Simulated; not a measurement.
# PrPb3, r2SCAN: a self-consistent calculation at fixed positions

Program: an electronic-structure code (development build), plane waves with its own PAW datasets. The cell is a known structure type with other elements put in, at an estimated volume. It was generated, and needn't be a real material.

## Input

Lengths are in Å, energies in eV and positions fractional. Keys for the starting density, mixing and convergence are left out.

```yaml
crystal:
  lattice:
    - [4.82651, 0.0, 0.0]
    - [0.0, 4.82651, 0.0]
    - [0.0, 0.0, 4.82651]
  atoms:
    - { symbol: Pr, position: [0.0, 0.0, 0.0] }
    - { symbol: Pb, position: [0.0, 0.5, 0.5] }
    - { symbol: Pb, position: [0.5, 0.0, 0.5] }
    - { symbol: Pb, position: [0.5, 0.5, 0.0] }
kpoints:
  mp_grid: { grid: [4, 4, 4], shift: [0.5, 0.5, 0.5] }
magnetization:
  spin_polarized: false
scf:
  occupations: { method: gaussian, width: 0.177 }
  lower_state_search: standard
hamiltonian:
  pseudopotentials: { kind: paw }
  xc: r2scan
basis:
  ecutwfc: 500
```

## Result

- Free energy: -42711.9533 eV per cell, -10677.9883 eV per atom (its zero depends on the PAW datasets)
- Energy extrapolated to zero smearing: -42711.8803 eV per cell
- Valence electrons: 55
- k-points at the start of the run: 4
- Spin: not polarised

Electrons near each atom are the smooth valence density's integral over a sphere (radii in Å: Pr 1.40, Pb 1.40). The spheres may overlap, only waves up to 11 Å⁻¹ are summed, and the values aren't ionic charges.

| Atom | Electrons |
|---|---|
| Pr 1 | 10.41 |
| Pb 2 | 12.09 |
| Pb 3 | 12.09 |
| Pb 4 | 12.09 |

Long-wave Fourier components of the smooth valence density, as its integral over the cell times exp(-iG·r), in electrons:

| h k l | d, Å | Re | Im |
|---|---|---|---|
| 0 0 1 | 4.827 | -1.69 | 0.00 |
| 0 1 0 | 4.827 | -1.69 | 0.00 |
| 1 0 0 | 4.827 | -1.69 | 0.00 |
| 0 1 1 | 3.413 | -1.99 | 0.00 |
| 0 1 -1 | 3.413 | -1.99 | 0.00 |
| 1 0 1 | 3.413 | -1.99 | 0.00 |
| 1 0 -1 | 3.413 | -1.99 | 0.00 |
| 1 1 0 | 3.413 | -1.99 | 0.00 |
| 1 -1 0 | 3.413 | -1.99 | 0.00 |
| 1 1 1 | 2.787 | 25.7 | 0.00 |
| 1 1 -1 | 2.787 | 25.7 | 0.00 |
| 1 -1 1 | 2.787 | 25.7 | 0.00 |
| 1 -1 -1 | 2.787 | 25.7 | 0.00 |
| 0 0 2 | 2.413 | 21.0 | 0.00 |

This state isn't known to be the ground state.
